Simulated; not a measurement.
# W2N6, r2SCAN: a self-consistent calculation at fixed positions

Program: an electronic-structure code (development build), plane waves with its own PAW datasets. The system is an isolated atom, molecule or cluster in a periodic box.

## Input

Lengths are in Å, energies in eV and positions fractional. Keys for the starting density, mixing and convergence are left out.

```yaml
crystal:
  lattice:
    - [14.424175, 0.0, 0.0]
    - [0.0, 14.424175, 0.0]
    - [0.0, 0.0, 14.424175]
  atoms:
    - { symbol: W, position: [0.5, 0.5, 0.5], spin: 1 }
    - { symbol: "N", position: [0.5, 0.640698758, 0.5] }
    - { symbol: "N", position: [0.640698758, 0.5, 0.5] }
    - { symbol: "N", position: [0.5, 0.5, 0.359301242] }
    - { symbol: "N", position: [0.5, 0.5, 0.640698758] }
    - { symbol: "N", position: [0.359301242, 0.5, 0.5] }
    - { symbol: "N", position: [0.5, 0.359301242, 0.5] }
    - { symbol: W, position: [0.359301242, 0.5, 0.640698758], spin: 1 }
kpoints:
  mp_grid: { grid: [1, 1, 1], shift: [0.0, 0.0, 0.0] }
magnetization:
  spin_polarized: true
scf:
  occupations: { method: fermi_dirac, width: 0.0674 }
hamiltonian:
  pseudopotentials: { kind: paw }
  xc: r2scan
basis:
  ecutwfc: 500
```

## Result

- Free energy: -23082.3298 eV per cell, -2885.2912 eV per atom (its zero depends on the PAW datasets)
- Energy extrapolated to zero smearing: -23082.3098 eV per cell
- Valence electrons: 58
- k-points at the start of the run: 1 (the crystal's symmetry wasn't imposed)
- Spin: collinear
- Total spin moment of the cell: about -6.0 μB

Electrons near each atom are the smooth valence density's integral over a sphere (radii in Å: W 1.40, N 1.02). The spheres may overlap, only waves up to 11 Å⁻¹ are summed, and the values aren't ionic charges. The spin moments are the program's own, from other spheres that don't overlap.

| Atom | Electrons | Spin moment, μB |
|---|---|---|
| W 1 | 13.08 | 0.52 |
| N 2 | 4.36 | -1.65 |
| N 3 | 4.37 | -1.56 |
| N 4 | 4.37 | -1.56 |
| N 5 | 4.67 | -0.67 |
| N 6 | 4.67 | -0.67 |
| N 7 | 4.36 | -1.65 |
| W 8 | 12.29 | 1.12 |

Long-wave Fourier components of the smooth valence density, as its integral over the cell times exp(-iG·r), in electrons:

| h k l | d, Å | Re | Im |
|---|---|---|---|
| 0 0 1 | 14.424 | -48.1 | 10.1 |
| 0 1 0 | 14.424 | -52.8 | 0.00 |
| 1 0 0 | 14.424 | -48.1 | -10.1 |
| 0 1 1 | 10.199 | 43.3 | -9.76 |
| 0 1 -1 | 10.199 | 43.3 | 9.76 |
| 1 0 1 | 10.199 | 47.7 | 0.00 |
| 1 0 -1 | 10.199 | 32.8 | 12.6 |
| 1 1 0 | 10.199 | 43.3 | 9.76 |
| 1 -1 0 | 10.199 | 43.3 | 9.76 |
| 1 1 1 | 8.328 | -43.0 | 0.00 |
| 1 1 -1 | 8.328 | -28.5 | -12.2 |
| 1 -1 1 | 8.328 | -43.0 | 0.00 |
| 1 -1 -1 | 8.328 | -28.5 | -12.2 |
| 0 0 2 | 7.212 | 26.8 | -11.8 |

This state isn't known to be the ground state.
